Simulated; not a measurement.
# CoLi2C2TaCuN2, r2SCAN: a self-consistent calculation at fixed positions

Program: an electronic-structure code (development build), plane waves with its own PAW datasets. The cell is a stack of two films. It was generated, and needn't be a real material.

## Input

Lengths are in Å, energies in eV and positions fractional. Keys for the starting density, mixing and convergence are left out.

```yaml
crystal:
  lattice:
    - [5.476028, -0.097265, -0.099577]
    - [-0.718961, -2.86234, 0.079559]
    - [-0.117569, -0.151637, 6.444694]
  atoms:
    - { symbol: Co, position: [0.092642, 0.112706, 0.223455], spin: 3.0 }
    - { symbol: Li, position: [0.584266, 0.362494, 0.094958], spin: 0.0 }
    - { symbol: Li, position: [0.582216, 0.858283, 0.362119], spin: 0.0 }
    - { symbol: C, position: [0.842769, 0.483508, 0.280348], spin: 0.0 }
    - { symbol: C, position: [0.332467, 0.730669, 0.158578], spin: 0.0 }
    - { symbol: Ta, position: [0.920305, 0.667652, 0.591791], spin: 0.0 }
    - { symbol: Cu, position: [0.377859, 0.39035, 0.826651], spin: 1.0 }
    - { symbol: "N", position: [0.735433, 0.567417, 0.88704], spin: 0.0 }
    - { symbol: "N", position: [0.040363, 0.21214, 0.773949], spin: 0.0 }
kpoints:
  mp_grid: { grid: [4, 6, 3], shift: [0.5, 0.5, 0.5] }
magnetization:
  spin_polarized: true
scf:
  occupations: { method: fermi_dirac }
hamiltonian:
  pseudopotentials: { kind: paw }
  xc: r2scan
basis:
  ecutwfc: 500
```

## Result

- Free energy: -23382.0414 eV per cell, -2598.0046 eV per atom (its zero depends on the PAW datasets)
- Energy extrapolated to zero smearing: -23381.9877 eV per cell
- Valence electrons: 73
- k-points at the start of the run: 36
- Spin: collinear
- Total spin moment of the cell: about 2.5 μB

Electrons near each atom are the smooth valence density's integral over a sphere (radii in Å: Co 1.39, Li 1.40, C 1.06, Ta 1.40, Cu 1.40, N 1.02). The spheres may overlap, only waves up to 11 Å⁻¹ are summed, and the values aren't ionic charges. The spin moments are the program's own, from other spheres that don't overlap.

| Atom | Electrons | Spin moment, μB |
|---|---|---|
| Co 1 | 17.02 | 1.43 |
| Li 2 | 5.27 | 0.01 |
| Li 3 | 3.68 | 0.00 |
| C 4 | 3.80 | 0.16 |
| C 5 | 3.60 | -0.09 |
| Ta 6 | 11.72 | -0.01 |
| Cu 7 | 18.96 | 0.04 |
| N 8 | 4.66 | 0.54 |
| N 9 | 5.02 | 0.09 |

Long-wave Fourier components of the smooth valence density, as its integral over the cell times exp(-iG·r), in electrons:

| h k l | d, Å | Re | Im |
|---|---|---|---|
| 0 0 1 | 6.436 | 7.71 | 3.69 |
| 1 0 0 | 5.334 | 8.99 | -9.72 |
| 1 0 -1 | 4.157 | -11.3 | 3.23 |
| 1 0 1 | 4.058 | -10.8 | -20.7 |
| 0 0 2 | 3.218 | -23.9 | 5.03 |
| 0 1 0 | 2.872 | -9.64 | -11.6 |
| 1 -1 0 | 2.807 | 26.0 | -3.89 |
| 1 0 -2 | 2.786 | -8.70 | 27.8 |
| 1 0 2 | 2.726 | -2.28 | -0.73 |
| 0 1 1 | 2.670 | -3.14 | -28.5 |
| 2 0 0 | 2.667 | 7.91 | 6.18 |
| 1 -1 -1 | 2.630 | 7.03 | -3.41 |
| 0 1 -1 | 2.578 | -5.84 | 8.96 |
| 1 -1 1 | 2.519 | 11.3 | 7.27 |

This state isn't known to be the ground state.
